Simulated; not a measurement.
# Ge, a composed functional: a self-consistent calculation at fixed positions

Program: an electronic-structure code (development build), plane waves with its own PAW datasets. The cell is a known structure type with other elements put in, at an estimated volume. It was generated, and needn't be a real material.

## Input

Lengths are in Å, energies in eV and positions fractional. Keys for the starting density, mixing and convergence are left out.

```yaml
crystal:
  lattice:
    - [0.0, 2.115234, 2.115234]
    - [2.115234, 0.0, 2.115234]
    - [2.115234, 2.115234, 0.0]
  atoms:
    - { symbol: Ge, position: [0.0, 0.0, 0.0] }
kpoints:
  mp_grid: { grid: [7, 7, 7], shift: [0.0, 0.0, 0.0] }
magnetization:
  spin_polarized: false
scf:
  occupations: { method: fermi_dirac, width: 0.0146 }
  lower_state_search: "off"
hamiltonian:
  pseudopotentials: { kind: paw }
  xc: { exchange: rpw86, correlation: pbe }
basis:
  ecutwfc: 420
```

## Result

- Free energy: -4325.9381 eV per cell, -4325.9381 eV per atom (its zero depends on the PAW datasets)
- Energy extrapolated to zero smearing: -4325.9375 eV per cell
- Valence electrons: 14
- k-points at the start of the run: 20
- Spin: not polarised

Electrons near each atom are the smooth valence density's integral over a sphere (radii in Å: Ge 1.40). The spheres may overlap, only waves up to 11 Å⁻¹ are summed, and the values aren't ionic charges.

| Atom | Electrons |
|---|---|
| Ge 1 | 12.66 |

Long-wave Fourier components of the smooth valence density, as its integral over the cell times exp(-iG·r), in electrons:

| h k l | d, Å | Re | Im |
|---|---|---|---|
| 0 0 1 | 2.442 | 8.46 | 0.00 |
| 0 1 0 | 2.442 | 8.46 | 0.00 |
| 1 0 0 | 2.442 | 8.46 | 0.00 |
| 1 1 1 | 2.442 | 8.46 | 0.00 |
| 0 1 1 | 2.115 | 7.61 | 0.00 |
| 1 0 1 | 2.115 | 7.61 | 0.00 |
| 1 1 0 | 2.115 | 7.61 | 0.00 |
| 0 1 -1 | 1.496 | 5.62 | 0.00 |
| 1 0 -1 | 1.496 | 5.62 | 0.00 |
| 1 1 2 | 1.496 | 5.62 | 0.00 |
| 1 2 1 | 1.496 | 5.62 | 0.00 |
| 1 -1 0 | 1.496 | 5.62 | 0.00 |
| 2 1 1 | 1.496 | 5.62 | 0.00 |
| 0 1 2 | 1.276 | 4.66 | 0.00 |

This state isn't known to be the ground state.
